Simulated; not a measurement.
# WFeBa2O6, PBE: a self-consistent calculation at fixed positions

Program: an electronic-structure code (development build), plane waves with its own PAW datasets. The cell is strained, with displaced atoms. It was generated, and needn't be a real material.

## Input

Lengths are in Å, energies in eV and positions fractional. Keys for the starting density, mixing and convergence are left out.

```yaml
crystal:
  lattice:
    - [-2.922013, 2.900894, 4.022222]
    - [2.938222, -2.796652, 3.95987]
    - [2.878297, 2.752937, -3.94839]
  atoms:
    - { symbol: W, position: [0.980129, 0.973829, 0.005607] }
    - { symbol: Fe, position: [0.474699, 0.501849, 0.969928] }
    - { symbol: Ba, position: [0.704279, 0.229532, 0.421171] }
    - { symbol: Ba, position: [0.252171, 0.77748, 0.536564] }
    - { symbol: O, position: [0.262836, 0.241796, 0.506334] }
    - { symbol: O, position: [0.236205, 0.804929, 0.035562] }
    - { symbol: O, position: [0.765618, 0.754089, 0.538746] }
    - { symbol: O, position: [0.745626, 0.221075, 0.995331] }
    - { symbol: O, position: [0.219536, 0.236078, 0.951513] }
    - { symbol: O, position: [0.727039, 0.705348, 0.978032] }
kpoints:
  mp_grid: { grid: [4, 4, 5], shift: [0.0, 0.0, 0.0] }
magnetization:
  spin_polarized: false
scf:
  occupations: { method: tetrahedron }
  lower_state_search: "off"
hamiltonian:
  pseudopotentials: { kind: paw }
  xc: pbe
basis:
  ecutwfc: 420
```

## Result

- Free energy: -30174.7074 eV per cell, -3017.4707 eV per atom (its zero depends on the PAW datasets)
- Valence electrons: 86
- k-points at the start of the run: 42
- Spin: not polarised

Electrons near each atom are the smooth valence density's integral over a sphere (radii in Å: W 1.40, Fe 1.40, Ba 1.40, O 0.95). The spheres may overlap, only waves up to 11 Å⁻¹ are summed, and the values aren't ionic charges.

| Atom | Electrons |
|---|---|
| W 1 | 13.49 |
| Fe 2 | 16.22 |
| Ba 3 | 7.49 |
| Ba 4 | 7.46 |
| O 5 | 5.72 |
| O 6 | 5.85 |
| O 7 | 5.73 |
| O 8 | 5.71 |
| O 9 | 5.65 |
| O 10 | 5.76 |

Long-wave Fourier components of the smooth valence density, as its integral over the cell times exp(-iG·r), in electrons:

| h k l | d, Å | Re | Im |
|---|---|---|---|
| 0 1 0 | 4.710 | 0.54 | 1.21 |
| 1 0 -1 | 4.691 | -4.11 | 2.33 |
| 1 0 0 | 4.670 | -4.46 | -1.10 |
| 0 1 -1 | 4.556 | -0.67 | 4.35 |
| 1 -1 0 | 4.085 | 22.4 | -2.44 |
| 0 0 1 | 4.023 | 22.2 | 3.54 |
| 1 1 -1 | 3.990 | 21.4 | 2.69 |
| 1 -1 -1 | 2.908 | 16.1 | -4.40 |
| 2 0 -1 | 2.877 | 15.4 | 1.11 |
| 1 1 0 | 2.864 | 15.0 | 1.74 |
| 0 2 -1 | 2.832 | 15.3 | -0.21 |
| 1 -1 1 | 2.826 | 13.8 | 8.50 |
| 1 1 -2 | 2.803 | 14.0 | -0.51 |
| 2 -1 -1 | 2.480 | -5.39 | -1.69 |

This state isn't known to be the ground state.
